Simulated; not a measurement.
# Lu2Si2Al, PBEsol: a self-consistent calculation at fixed positions

Program: an electronic-structure code (development build), plane waves with its own PAW datasets. The cell matches entry 1526754 of the Crystallography Open Database, at 1.001 times its volume per atom.

## Input

Lengths are in Å, energies in eV and positions fractional. Keys for the starting density, mixing and convergence are left out.

```yaml
crystal:
  lattice:
    - [0.0, 0.0, 4.00194]
    - [4.208988, -2.831665, 2.00097]
    - [4.208988, 2.831665, -2.00097]
  atoms:
    - { symbol: Lu, position: [0.5, 0.71113, 0.71113] }
    - { symbol: Lu, position: [0.5, 0.28887, 0.28887] }
    - { symbol: Si, position: [0.7893, 0.7107, 0.2893] }
    - { symbol: Si, position: [0.2107, 0.2893, 0.7107] }
    - { symbol: Al, position: [0.0, 0.0, 0.0] }
kpoints:
  mp_grid: { grid: [6, 4, 4], shift: [0.0, 0.5, 0.5] }
magnetization:
  spin_polarized: false
scf:
  occupations: { method: fermi_dirac }
  lower_state_search: "off"
hamiltonian:
  pseudopotentials: { kind: paw }
  xc: pbesol
basis:
  ecutwfc: 420
```

## Result

- Free energy: -30994.2453 eV per cell, -6198.8491 eV per atom (its zero depends on the PAW datasets)
- Energy extrapolated to zero smearing: -30994.2121 eV per cell
- Valence electrons: 61
- k-points at the start of the run: 32
- Spin: not polarised

Electrons near each atom are the smooth valence density's integral over a sphere (radii in Å: Lu 1.40, Si 1.40, Al 1.40). The spheres may overlap, only waves up to 11 Å⁻¹ are summed, and the values aren't ionic charges.

| Atom | Electrons |
|---|---|
| Lu 1 | 22.96 |
| Lu 2 | 22.96 |
| Si 3 | 3.54 |
| Si 4 | 3.54 |
| Al 5 | 2.20 |

Long-wave Fourier components of the smooth valence density, as its integral over the cell times exp(-iG·r), in electrons:

| h k l | d, Å | Re | Im |
|---|---|---|---|
| 0 0 1 | 4.699 | -9.78 | 0.00 |
| 0 1 0 | 4.699 | -9.78 | 0.00 |
| 0 1 1 | 4.209 | -30.1 | 0.00 |
| 1 0 -1 | 3.614 | 6.73 | 0.00 |
| 1 1 0 | 3.614 | 6.73 | 0.00 |
| 1 0 0 | 3.268 | -34.6 | 0.00 |
| 1 1 -1 | 3.268 | -34.6 | 0.00 |
| 0 1 -1 | 2.832 | 31.9 | 0.00 |
| 1 0 -2 | 2.581 | 28.0 | 0.00 |
| 1 1 1 | 2.581 | 28.0 | 0.00 |
| 1 2 0 | 2.581 | 28.0 | 0.00 |
| 1 -1 -1 | 2.581 | 28.0 | 0.00 |
| 0 1 2 | 2.514 | 20.2 | 0.00 |
| 0 2 1 | 2.514 | 20.2 | 0.00 |

This state isn't known to be the ground state.
